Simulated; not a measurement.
# Sb2Ba4O12Nd2, BLYP: a self-consistent calculation at fixed positions

Program: an electronic-structure code (development build), plane waves with its own PAW datasets. The cell is disordered. It was generated, and needn't be a real material.

## Input

Lengths are in Å, energies in eV and positions fractional. Keys for the starting density, mixing and convergence are left out.

```yaml
crystal:
  lattice:
    - [6.773273, -1.251195, 0.858665]
    - [2.272286, 6.10029, -0.109906]
    - [1.133243, 0.804886, 7.611831]
  atoms:
    - { symbol: Sb, position: [0.442218, 0.400622, 0.119417] }
    - { symbol: Sb, position: [0.966905, 0.49784, 0.103678] }
    - { symbol: Ba, position: [0.775122, 0.956928, 0.085924] }
    - { symbol: Ba, position: [0.269035, 0.863409, 0.135624] }
    - { symbol: Ba, position: [0.796629, 0.41011, 0.793241] }
    - { symbol: Ba, position: [0.184177, 0.210476, 0.457818] }
    - { symbol: O, position: [0.944092, 0.727515, 0.332174] }
    - { symbol: O, position: [0.613895, 0.654518, 0.028345] }
    - { symbol: O, position: [0.34103, 0.690989, 0.463651] }
    - { symbol: O, position: [0.269344, 0.849491, 0.6357] }
    - { symbol: O, position: [0.481419, 0.907433, 0.366861] }
    - { symbol: O, position: [0.106232, 0.619721, 0.497968] }
    - { symbol: O, position: [0.866758, 0.96602, 0.735373] }
    - { symbol: O, position: [0.051417, 0.767216, 0.761942] }
    - { symbol: O, position: [0.081146, 0.180802, 0.969634] }
    - { symbol: O, position: [0.723294, 0.630046, 0.319207] }
    - { symbol: O, position: [0.720327, 0.324823, 0.202643] }
    - { symbol: O, position: [0.877387, 0.502054, 0.450546] }
    - { symbol: Nd, position: [0.301692, 0.441425, 0.78284], spin: 3.0 }
    - { symbol: Nd, position: [0.668548, 0.120928, 0.507275], spin: 3.0 }
kpoints:
  mp_grid: { grid: [3, 3, 3], shift: [0.5, 0.5, 0.0] }
magnetization:
  spin_polarized: true
scf:
  occupations: { method: fermi_dirac }
hamiltonian:
  pseudopotentials: { kind: paw }
  xc: blyp
basis:
  ecutwfc: 420
```

## Result

- Free energy: -58389.4906 eV per cell, -2919.4745 eV per atom (its zero depends on the PAW datasets)
- Energy extrapolated to zero smearing: -58389.2763 eV per cell
- Valence electrons: 170
- k-points at the start of the run: 14
- Spin: collinear
- Total spin moment of the cell: about 9.3 μB

Electrons near each atom are the smooth valence density's integral over a sphere (radii in Å: Sb 1.40, Ba 1.40, O 0.95, Nd 1.40). The spheres may overlap, only waves up to 11 Å⁻¹ are summed, and the values aren't ionic charges. The spin moments are the program's own, from other spheres that don't overlap.

| Atom | Electrons | Spin moment, μB |
|---|---|---|
| Sb 1 | 13.43 | 0.00 |
| Sb 2 | 13.21 | 0.00 |
| Ba 3 | 7.56 | 0.01 |
| Ba 4 | 7.50 | 0.01 |
| Ba 5 | 7.55 | 0.03 |
| Ba 6 | 7.54 | 0.03 |
| O 7 | 5.54 | 0.56 |
| O 8 | 5.66 | 0.02 |
| O 9 | 5.40 | -0.08 |
| O 10 | 5.43 | -0.07 |
| O 11 | 5.57 | -0.03 |
| O 12 | 5.46 | 0.07 |
| O 13 | 5.51 | 0.04 |
| O 14 | 5.43 | 0.01 |
| O 15 | 5.60 | -0.01 |
| O 16 | 5.49 | 0.29 |
| O 17 | 5.70 | 0.01 |
| O 18 | 5.55 | 0.31 |
| Nd 19 | 11.70 | 3.33 |
| Nd 20 | 11.58 | 3.38 |

Long-wave Fourier components of the smooth valence density, as its integral over the cell times exp(-iG·r), in electrons:

| h k l | d, Å | Re | Im |
|---|---|---|---|
| 0 0 1 | 7.467 | 1.17 | -17.0 |
| 1 0 0 | 6.659 | 8.97 | 3.37 |
| 0 1 0 | 6.388 | -23.8 | 4.26 |
| 1 0 1 | 5.654 | 13.7 | 13.1 |
| 0 1 1 | 5.098 | -10.7 | -1.37 |
| 1 1 0 | 4.978 | 0.81 | 10.2 |
| 1 1 1 | 4.708 | -9.02 | 7.59 |
| 0 1 -1 | 4.642 | -18.5 | -16.5 |
| 1 0 -1 | 4.486 | -11.5 | -5.75 |
| 1 -1 0 | 4.312 | -11.2 | -4.48 |
| 1 -1 1 | 3.879 | 13.4 | 7.32 |
| 1 1 -1 | 3.741 | 13.6 | -17.8 |
| 0 0 2 | 3.733 | 7.90 | -11.4 |
| 1 0 2 | 3.630 | -4.21 | 1.41 |

This state isn't known to be the ground state. An open f shell has many self-consistent states, and a run often ends in a higher one.
